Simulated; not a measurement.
# RePb6K2, PBEsol: a self-consistent calculation at fixed positions

Program: an electronic-structure code (development build), plane waves with its own PAW datasets. The cell is a known structure type with other elements put in, at an estimated volume. It was generated, and needn't be a real material.

## Input

Lengths are in Å, energies in eV and positions fractional. Keys for the starting density, mixing and convergence are left out.

```yaml
crystal:
  lattice:
    - [3.599121, 6.233858, 0.0]
    - [-3.599121, 6.233858, 0.0]
    - [0.0, 0.0, 5.609052]
  atoms:
    - { symbol: Re, position: [0.0, 0.0, 0.0] }
    - { symbol: Pb, position: [0.3254, 0.8373, 0.2299] }
    - { symbol: Pb, position: [0.8373, 0.3254, 0.2299] }
    - { symbol: Pb, position: [0.8373, 0.8373, 0.2299] }
    - { symbol: Pb, position: [0.1627, 0.1627, 0.7701] }
    - { symbol: Pb, position: [0.1627, 0.6746, 0.7701] }
    - { symbol: Pb, position: [0.6746, 0.1627, 0.7701] }
    - { symbol: K, position: [0.3333, 0.3334, 0.2955] }
    - { symbol: K, position: [0.6667, 0.6666, 0.7045] }
kpoints:
  mp_grid: { grid: [3, 3, 3], shift: [0.0, 0.0, 0.0] }
magnetization:
  spin_polarized: false
scf:
  occupations: { method: fermi_dirac }
  lower_state_search: "off"
hamiltonian:
  pseudopotentials: { kind: paw }
  xc: pbesol
basis:
  ecutwfc: 420
```

## Result

- Free energy: -84292.3855 eV per cell, -9365.8206 eV per atom (its zero depends on the PAW datasets)
- Energy extrapolated to zero smearing: -84292.2871 eV per cell
- Valence electrons: 117
- k-points at the start of the run: 10
- Spin: not polarised

Electrons near each atom are the smooth valence density's integral over a sphere (radii in Å: Re 1.40, Pb 1.40, K 1.40). The spheres may overlap, only waves up to 11 Å⁻¹ are summed, and the values aren't ionic charges.

| Atom | Electrons |
|---|---|
| Re 1 | 14.84 |
| Pb 2 | 12.25 |
| Pb 3 | 12.25 |
| Pb 4 | 12.25 |
| Pb 5 | 12.25 |
| Pb 6 | 12.25 |
| Pb 7 | 12.25 |
| K 8 | 7.90 |
| K 9 | 7.90 |

Long-wave Fourier components of the smooth valence density, as its integral over the cell times exp(-iG·r), in electrons:

| h k l | d, Å | Re | Im |
|---|---|---|---|
| 0 1 0 | 6.234 | 19.3 | 0.00 |
| 1 0 0 | 6.234 | 19.3 | 0.00 |
| 1 1 0 | 6.234 | 19.3 | 0.00 |
| 0 0 1 | 5.609 | 16.9 | 0.00 |
| 0 1 1 | 4.170 | 19.8 | 0.00 |
| 0 1 -1 | 4.170 | 8.79 | 0.00 |
| 1 0 1 | 4.170 | 19.8 | 0.00 |
| 1 0 -1 | 4.170 | 8.79 | 0.00 |
| 1 1 1 | 4.170 | 8.79 | 0.00 |
| 1 1 -1 | 4.170 | 19.8 | 0.00 |
| 1 2 0 | 3.599 | 4.00 | 0.00 |
| 1 -1 0 | 3.599 | 4.00 | 0.00 |
| 2 1 0 | 3.599 | 4.00 | 0.00 |
| 0 2 0 | 3.117 | -19.7 | 0.00 |

This state isn't known to be the ground state.
